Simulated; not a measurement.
# B2Br6, r2SCAN: a self-consistent calculation at fixed positions

Program: an electronic-structure code (development build), plane waves with its own PAW datasets. The cell matches entry 1511460 of the Crystallography Open Database, at 1.025 times its volume per atom.

## Input

Lengths are in Å, energies in eV and positions fractional. Keys for the starting density, mixing and convergence are left out.

```yaml
crystal:
  lattice:
    - [6.48415, 0.0, 0.0]
    - [-3.242075, 5.615439, 0.0]
    - [0.0, 0.0, 6.903829]
  atoms:
    - { symbol: B, position: [0.3333, 0.6667, 0.25] }
    - { symbol: B, position: [0.6666, 0.3333, 0.75] }
    - { symbol: Br, position: [0.04715, 0.36314, 0.25] }
    - { symbol: Br, position: [0.68401, 0.04715, 0.75] }
    - { symbol: Br, position: [0.63686, 0.68401, 0.25] }
    - { symbol: Br, position: [0.95285, 0.63686, 0.75] }
    - { symbol: Br, position: [0.31599, 0.95285, 0.25] }
    - { symbol: Br, position: [0.36314, 0.31599, 0.75] }
kpoints:
  mp_grid: { grid: [3, 3, 3], shift: [0.0, 0.0, 0.0] }
magnetization:
  spin_polarized: false
scf:
  occupations: { method: fermi_dirac }
  lower_state_search: "off"
hamiltonian:
  pseudopotentials: { kind: paw }
  xc: r2scan
basis:
  ecutwfc: 500
```

## Result

- Free energy: -17074.9268 eV per cell, -2134.3658 eV per atom (its zero depends on the PAW datasets)
- Energy extrapolated to zero smearing: -17074.9268 eV per cell
- Valence electrons: 48
- k-points at the start of the run: 10
- Spin: not polarised

Electrons near each atom are the smooth valence density's integral over a sphere (radii in Å: B 1.15, Br 1.40). The spheres may overlap, only waves up to 11 Å⁻¹ are summed, and the values aren't ionic charges.

| Atom | Electrons |
|---|---|
| B 1 | 3.02 |
| B 2 | 3.02 |
| Br 3 | 6.20 |
| Br 4 | 6.20 |
| Br 5 | 6.20 |
| Br 6 | 6.20 |
| Br 7 | 6.20 |
| Br 8 | 6.20 |

Long-wave Fourier components of the smooth valence density, as its integral over the cell times exp(-iG·r), in electrons:

| h k l | d, Å | Re | Im |
|---|---|---|---|
| 0 1 0 | 5.615 | -3.30 | 0.00 |
| 1 0 0 | 5.615 | -3.30 | 0.00 |
| 1 -1 0 | 5.615 | -3.30 | 0.00 |
| 0 1 1 | 4.356 | 7.36 | 0.00 |
| 0 1 -1 | 4.356 | -7.36 | 0.00 |
| 1 0 1 | 4.356 | -7.36 | 0.00 |
| 1 0 -1 | 4.356 | 7.36 | 0.00 |
| 1 -1 1 | 4.356 | 7.36 | 0.00 |
| 1 -1 -1 | 4.356 | -7.36 | 0.00 |
| 0 0 2 | 3.452 | -24.2 | 0.00 |
| 1 1 0 | 3.242 | -6.41 | 0.00 |
| 1 -2 0 | 3.242 | -6.41 | 0.00 |
| 2 -1 0 | 3.242 | -6.41 | 0.00 |
| 0 1 2 | 2.941 | 1.84 | 0.00 |

This state isn't known to be the ground state.
